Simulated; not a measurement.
# B4Ce2C4, r2SCAN: a self-consistent calculation at fixed positions

Program: an electronic-structure code (development build), plane waves with its own PAW datasets. The cell is strained, with displaced atoms. It was generated, and needn't be a real material.

## Input

Lengths are in Å, energies in eV and positions fractional. Keys for the starting density, mixing and convergence are left out.

```yaml
crystal:
  lattice:
    - [5.448494, 0.046339, -0.036615]
    - [0.046339, 5.483016, 0.002581]
    - [-0.02622, 0.001848, 3.91674]
  atoms:
    - { symbol: B, position: [0.369304, 0.872207, 0.510164], spin: 0.0 }
    - { symbol: B, position: [0.146053, 0.358971, 0.500365], spin: 0.0 }
    - { symbol: B, position: [0.650364, 0.145692, 0.505977], spin: 0.0 }
    - { symbol: B, position: [0.859432, 0.636244, 0.499534], spin: 0.0 }
    - { symbol: Ce, position: [0.008735, 0.991732, 0.008513], spin: 1.0 }
    - { symbol: Ce, position: [0.506547, 0.504005, 0.992718], spin: -1.0 }
    - { symbol: C, position: [0.174656, 0.656286, 0.508827], spin: 0.0 }
    - { symbol: C, position: [0.327561, 0.15946, 0.515686], spin: 0.0 }
    - { symbol: C, position: [0.836388, 0.337851, 0.488279], spin: 0.0 }
    - { symbol: C, position: [0.656083, 0.839705, 0.514825], spin: 0.0 }
kpoints:
  mp_grid: { grid: [4, 4, 5], shift: [0.5, 0.0, 0.5] }
magnetization:
  spin_polarized: true
scf:
  occupations: { method: fermi_dirac }
hamiltonian:
  pseudopotentials: { kind: paw }
  xc: r2scan
basis:
  ecutwfc: 500
```

## Result

- Free energy: -14816.9436 eV per cell, -1481.6944 eV per atom (its zero depends on the PAW datasets)
- Energy extrapolated to zero smearing: -14816.8763 eV per cell
- Valence electrons: 52
- k-points at the start of the run: 40
- Spin: collinear
- Total spin moment of the cell: about 0.0 μB

Electrons near each atom are the smooth valence density's integral over a sphere (radii in Å: B 1.15, Ce 1.40, C 1.06). The spheres may overlap, only waves up to 11 Å⁻¹ are summed, and the values aren't ionic charges. The spin moments are the program's own, from other spheres that don't overlap.

| Atom | Electrons | Spin moment, μB |
|---|---|---|
| B 1 | 3.74 | 0.00 |
| B 2 | 3.71 | 0.00 |
| B 3 | 3.58 | 0.00 |
| B 4 | 3.51 | 0.00 |
| Ce 5 | 9.35 | 0.91 |
| Ce 6 | 9.36 | -0.89 |
| C 7 | 4.12 | 0.00 |
| C 8 | 4.28 | 0.00 |
| C 9 | 4.26 | 0.00 |
| C 10 | 4.24 | 0.00 |

Long-wave Fourier components of the smooth valence density, as its integral over the cell times exp(-iG·r), in electrons:

| h k l | d, Å | Re | Im |
|---|---|---|---|
| 0 1 0 | 5.482 | 0.00 | 0.41 |
| 1 0 0 | 5.447 | -0.25 | -0.29 |
| 0 0 1 | 3.917 | -6.30 | 0.67 |
| 1 1 0 | 3.897 | 6.89 | -0.91 |
| 1 -1 0 | 3.832 | 6.67 | -0.36 |
| 1 0 -1 | 3.200 | -0.15 | 0.99 |
| 0 1 1 | 3.188 | -0.29 | 0.49 |
| 0 1 -1 | 3.185 | 0.26 | 0.71 |
| 1 0 1 | 3.160 | 0.49 | -0.82 |
| 1 1 -1 | 2.775 | 12.4 | 0.52 |
| 1 -1 -1 | 2.753 | 12.1 | -0.90 |
| 1 1 1 | 2.751 | 11.8 | -0.38 |
| 0 2 0 | 2.741 | 3.08 | 0.17 |
| 1 -1 1 | 2.725 | 11.8 | -0.73 |

This state isn't known to be the ground state. An open f shell has many self-consistent states, and a run often ends in a higher one.
